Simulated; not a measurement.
# Sm2S4Rb2, PBE: a self-consistent calculation at fixed positions

Program: an electronic-structure code (development build), plane waves with its own PAW datasets. The cell is strained, with displaced atoms. It was generated, and needn't be a real material.

## Input

Lengths are in Å, energies in eV and positions fractional. Keys for the starting density, mixing and convergence are left out.

```yaml
crystal:
  lattice:
    - [6.178784, 3.855522, -0.039138]
    - [-1.914202, 3.603695, 0.077323]
    - [-0.17989, -2.341963, 7.692221]
  atoms:
    - { symbol: Sm, position: [0.267591, 0.762548, 0.514294] }
    - { symbol: Sm, position: [0.750183, 0.234927, 0.494047] }
    - { symbol: S, position: [0.117309, 0.316359, 0.700889] }
    - { symbol: S, position: [0.604368, 0.814836, 0.704484] }
    - { symbol: S, position: [0.37785, 0.163946, 0.30134] }
    - { symbol: S, position: [0.899382, 0.631762, 0.293103] }
    - { symbol: Rb, position: [0.980407, 0.975126, 0.997192] }
    - { symbol: Rb, position: [0.501446, 0.495402, 0.99545] }
kpoints:
  mp_grid: { grid: [3, 5, 3], shift: [0.5, 0.5, 0.5] }
magnetization:
  spin_polarized: false
scf:
  occupations: { method: fermi_dirac }
  lower_state_search: "off"
hamiltonian:
  pseudopotentials: { kind: paw }
  xc: pbe
basis:
  ecutwfc: 420
```

## Result

- Free energy: -26636.8461 eV per cell, -3329.6058 eV per atom (its zero depends on the PAW datasets)
- Energy extrapolated to zero smearing: -26636.0498 eV per cell
- Valence electrons: 74
- k-points at the start of the run: 23
- Spin: not polarised

Electrons near each atom are the smooth valence density's integral over a sphere (radii in Å: Sm 1.40, S 1.32, Rb 1.40). The spheres may overlap, only waves up to 11 Å⁻¹ are summed, and the values aren't ionic charges.

| Atom | Electrons |
|---|---|
| Sm 1 | 13.66 |
| Sm 2 | 13.59 |
| S 3 | 5.33 |
| S 4 | 5.37 |
| S 5 | 5.32 |
| S 6 | 5.30 |
| Rb 7 | 7.48 |
| Rb 8 | 7.48 |

Long-wave Fourier components of the smooth valence density, as its integral over the cell times exp(-iG·r), in electrons:

| h k l | d, Å | Re | Im |
|---|---|---|---|
| 0 0 1 | 7.720 | -19.2 | 1.07 |
| 1 0 0 | 7.163 | -1.37 | 0.17 |
| 1 0 -1 | 5.752 | -0.05 | 2.24 |
| 1 0 1 | 4.861 | 2.72 | 0.29 |
| 0 1 0 | 3.971 | 1.13 | 0.27 |
| 0 1 -1 | 3.898 | -0.01 | 0.48 |
| 0 0 2 | 3.860 | 19.2 | -0.62 |
| 1 0 -2 | 3.663 | 1.10 | 1.13 |
| 1 1 -1 | 3.600 | -10.7 | 1.65 |
| 2 0 0 | 3.582 | -7.28 | 3.35 |
| 1 1 0 | 3.518 | 16.6 | -0.98 |
| 2 0 -1 | 3.479 | 16.0 | -0.84 |
| 1 -1 0 | 3.430 | -7.25 | 0.72 |
| 1 -1 1 | 3.271 | 15.8 | -0.42 |

This state isn't known to be the ground state.
